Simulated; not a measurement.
# Eu2P2Se8Cd2, PBE: a self-consistent calculation at fixed positions

Program: an electronic-structure code (development build), plane waves with its own PAW datasets. The cell is a slab in vacuum. It was generated, and needn't be a real material.

## Input

Lengths are in Å, energies in eV and positions fractional. Keys for the starting density, mixing and convergence are left out.

```yaml
crystal:
  lattice:
    - [10.753528, 0.0, 0.0]
    - [0.022284, 6.292009, 0.0]
    - [0.0, 0.0, 14.654428]
  atoms:
    - { symbol: Eu, position: [0.497959, 0.476049, 0.152934] }
    - { symbol: Eu, position: [0.000945, 0.481079, 0.149462] }
    - { symbol: P, position: [0.243674, 0.880842, 0.046144] }
    - { symbol: P, position: [0.747035, 0.078425, 0.265656] }
    - { symbol: Se, position: [0.250765, 0.244732, 0.083208] }
    - { symbol: Se, position: [0.749648, 0.426423, 0.031509] }
    - { symbol: Se, position: [0.425991, 0.315049, 0.35633] }
    - { symbol: Se, position: [0.574625, 0.970424, 0.17397] }
    - { symbol: Se, position: [0.07317, 0.311702, 0.355259] }
    - { symbol: Se, position: [0.927418, 0.979773, 0.174878] }
    - { symbol: Se, position: [0.751292, 0.467046, 0.259323] }
    - { symbol: Se, position: [0.246725, 0.719397, 0.191428] }
    - { symbol: Cd, position: [0.246116, 0.034709, 0.301513] }
    - { symbol: Cd, position: [0.74884, 0.980929, 0.045676] }
kpoints:
  mp_grid: { grid: [2, 3, 1], shift: [0.0, 0.5, 0.0] }
magnetization:
  spin_polarized: false
scf:
  occupations: { method: fermi_dirac }
  lower_state_search: "off"
hamiltonian:
  pseudopotentials: { kind: paw }
  xc: pbe
basis:
  ecutwfc: 420
```

## Result

- Free energy: -79297.7644 eV per cell, -5664.1260 eV per atom (its zero depends on the PAW datasets)
- Energy extrapolated to zero smearing: -79296.7918 eV per cell
- Valence electrons: 212
- k-points at the start of the run: 4
- Spin: not polarised

Electrons near each atom are the smooth valence density's integral over a sphere (radii in Å: Eu 1.40, P 1.39, Se 1.40, Cd 1.40). The spheres may overlap, only waves up to 11 Å⁻¹ are summed, and the values aren't ionic charges.

| Atom | Electrons |
|---|---|
| Eu 1 | 14.59 |
| Eu 2 | 14.59 |
| P 3 | 4.20 |
| P 4 | 4.22 |
| Se 5 | 14.95 |
| Se 6 | 14.82 |
| Se 7 | 14.71 |
| Se 8 | 14.97 |
| Se 9 | 14.73 |
| Se 10 | 14.94 |
| Se 11 | 14.84 |
| Se 12 | 15.03 |
| Cd 13 | 18.66 |
| Cd 14 | 18.60 |

Long-wave Fourier components of the smooth valence density, as its integral over the cell times exp(-iG·r), in electrons:

| h k l | d, Å | Re | Im |
|---|---|---|---|
| 0 0 1 | 14.654 | 64.3 | -151 |
| 1 0 0 | 10.754 | 0.89 | -0.34 |
| 1 0 1 | 8.670 | -11.7 | 28.5 |
| 1 0 -1 | 8.670 | 12.1 | 30.0 |
| 0 0 2 | 7.327 | -38.4 | -50.7 |
| 0 1 0 | 6.292 | 0.85 | -37.1 |
| 1 0 2 | 6.055 | 21.7 | 20.4 |
| 1 0 -2 | 6.055 | -22.5 | 20.5 |
| 0 1 1 | 5.782 | -17.3 | 8.12 |
| 0 1 -1 | 5.782 | 27.1 | 8.76 |
| 1 1 0 | 5.439 | -5.89 | -6.00 |
| 1 -1 0 | 5.422 | 7.03 | -5.89 |
| 2 0 0 | 5.377 | -36.8 | -1.72 |
| 1 1 1 | 5.099 | -2.03 | 13.0 |

This state isn't known to be the ground state.
